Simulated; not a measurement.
# Zn2Si2Eu2, r2SCAN +U: a self-consistent calculation at fixed positions

Program: an electronic-structure code (development build), plane waves with its own PAW datasets. The cell is strained, with displaced atoms. It was generated, and needn't be a real material.

## Input

Lengths are in Å, energies in eV and positions fractional. Keys for the starting density, mixing and convergence are left out.

```yaml
crystal:
  lattice:
    - [2.128313, 3.68799, -0.010037]
    - [-2.121375, 3.683984, -0.008241]
    - [-0.003598, -0.021135, 8.496015]
  atoms:
    - { symbol: Zn, position: [0.351978, 0.336314, 0.255436] }
    - { symbol: Zn, position: [0.635847, 0.67635, 0.750798] }
    - { symbol: Si, position: [0.356769, 0.359714, 0.750727] }
    - { symbol: Si, position: [0.703214, 0.644461, 0.27617] }
    - { symbol: Eu, position: [0.018351, 0.005877, 0.008685] }
    - { symbol: Eu, position: [0.978506, 0.037135, 0.492395] }
kpoints:
  mp_grid: { grid: [5, 5, 2], shift: [0.0, 0.0, 0.0] }
magnetization:
  spin_polarized: true
scf:
  occupations: { method: fermi_dirac, width: 0.0143 }
hamiltonian:
  pseudopotentials: { kind: paw }
  xc: r2scan
  hubbard:
    projectors: all-electron-ortho-atomic
    sites: [{ species: Eu, l: f, u_eff: 2.91 }]
basis:
  ecutwfc: 500
```

## Result

- Free energy: -25492.3314 eV per cell, -4248.7219 eV per atom (its zero depends on the PAW datasets)
- Energy extrapolated to zero smearing: -25492.3307 eV per cell
- Valence electrons: 66
- k-points at the start of the run: 26
- Spin: collinear
- Total spin moment of the cell: about 14.1 μB

Electrons near each atom are the smooth valence density's integral over a sphere (radii in Å: Zn 1.40, Si 1.40, Eu 1.40). The spheres may overlap, only waves up to 11 Å⁻¹ are summed, and the values aren't ionic charges. The spin moments are the program's own, from other spheres that don't overlap.

| Atom | Electrons | Spin moment, μB |
|---|---|---|
| Zn 1 | 11.49 | 0.01 |
| Zn 2 | 11.50 | 0.00 |
| Si 3 | 3.43 | -0.04 |
| Si 4 | 3.42 | -0.05 |
| Eu 5 | 14.83 | 6.91 |
| Eu 6 | 14.88 | 6.82 |

Long-wave Fourier components of the smooth valence density, as its integral over the cell times exp(-iG·r), in electrons:

| h k l | d, Å | Re | Im |
|---|---|---|---|
| 0 0 1 | 8.496 | -0.91 | -1.53 |
| 0 0 2 | 4.248 | 0.66 | 1.37 |
| 1 1 0 | 3.686 | 14.2 | -2.55 |
| 1 0 0 | 3.685 | 9.27 | 0.12 |
| 0 1 0 | 3.679 | 11.2 | -2.68 |
| 1 1 -1 | 3.388 | -13.6 | -0.13 |
| 1 0 -1 | 3.385 | 11.5 | -0.51 |
| 0 1 -1 | 3.378 | 14.1 | 2.68 |
| 1 0 1 | 3.377 | -11.1 | -4.83 |
| 1 1 1 | 3.375 | 13.9 | -1.21 |
| 0 1 1 | 3.374 | -12.9 | 1.66 |
| 0 0 3 | 2.832 | 1.07 | -2.99 |
| 1 1 -2 | 2.791 | 25.1 | -1.91 |
| 1 0 -2 | 2.788 | 29.1 | 1.02 |

This state isn't known to be the ground state.
